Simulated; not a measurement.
# NaScO2, r2SCAN: a self-consistent calculation at fixed positions

Program: an electronic-structure code (development build), plane waves with its own PAW datasets. The cell is strained, with displaced atoms. It was generated, and needn't be a real material.

## Input

Lengths are in Å, energies in eV and positions fractional. Keys for the starting density, mixing and convergence are left out.

```yaml
crystal:
  lattice:
    - [3.108499, 0.043466, -0.021435]
    - [-1.516607, 2.546203, 0.01802]
    - [-0.061814, -1.69751, 5.37203]
  atoms:
    - { symbol: Na, position: [0.501443, 0.020998, 0.500803] }
    - { symbol: Sc, position: [0.006919, 0.953712, 0.006942] }
    - { symbol: O, position: [0.274224, 0.538028, 0.788709] }
    - { symbol: O, position: [0.732102, 0.507843, 0.255494] }
kpoints:
  mp_grid: { grid: [7, 7, 4], shift: [0.5, 0.0, 0.0] }
magnetization:
  spin_polarized: false
scf:
  occupations: { method: fermi_dirac, width: 0.1325 }
  lower_state_search: "off"
hamiltonian:
  pseudopotentials: { kind: paw }
  xc: r2scan
basis:
  ecutwfc: 500
```

## Result

- Free energy: -4772.9751 eV per cell, -1193.2438 eV per atom (its zero depends on the PAW datasets)
- Energy extrapolated to zero smearing: -4772.9751 eV per cell
- Valence electrons: 32
- k-points at the start of the run: 99
- Spin: not polarised

Electrons near each atom are the smooth valence density's integral over a sphere (radii in Å: Na 1.40, Sc 1.40, O 0.95). The spheres may overlap, only waves up to 11 Å⁻¹ are summed, and the values aren't ionic charges.

| Atom | Electrons |
|---|---|
| Na 1 | 8.77 |
| Sc 2 | 10.09 |
| O 3 | 5.78 |
| O 4 | 5.76 |

Long-wave Fourier components of the smooth valence density, as the integral over the cell of the density times exp(-iG·r), in electrons:

| h k l | d, Å | Re | Im |
|---|---|---|---|
| 0 0 1 | 5.376 | 2.00 | -0.54 |
| 0 0 2 | 2.688 | 4.11 | 1.72 |
| 1 0 0 | 2.652 | -1.82 | -0.17 |
| 1 -1 0 | 2.597 | -0.70 | -2.56 |
| 1 0 -1 | 2.561 | 3.60 | -0.99 |
| 0 1 -1 | 2.533 | -1.14 | 2.56 |
| 1 -1 1 | 2.486 | 3.20 | -1.13 |
| 0 1 0 | 2.450 | 3.37 | 1.83 |
| 1 0 1 | 2.230 | 17.2 | -1.58 |
| 1 -1 -1 | 2.215 | 16.9 | 1.24 |
| 0 1 -2 | 2.160 | 16.5 | 1.88 |
| 1 0 -2 | 2.076 | -1.73 | 0.04 |
| 1 -1 2 | 2.022 | -3.10 | -2.08 |
| 0 1 1 | 2.014 | -2.52 | 2.11 |

This state isn't known to be the ground state.
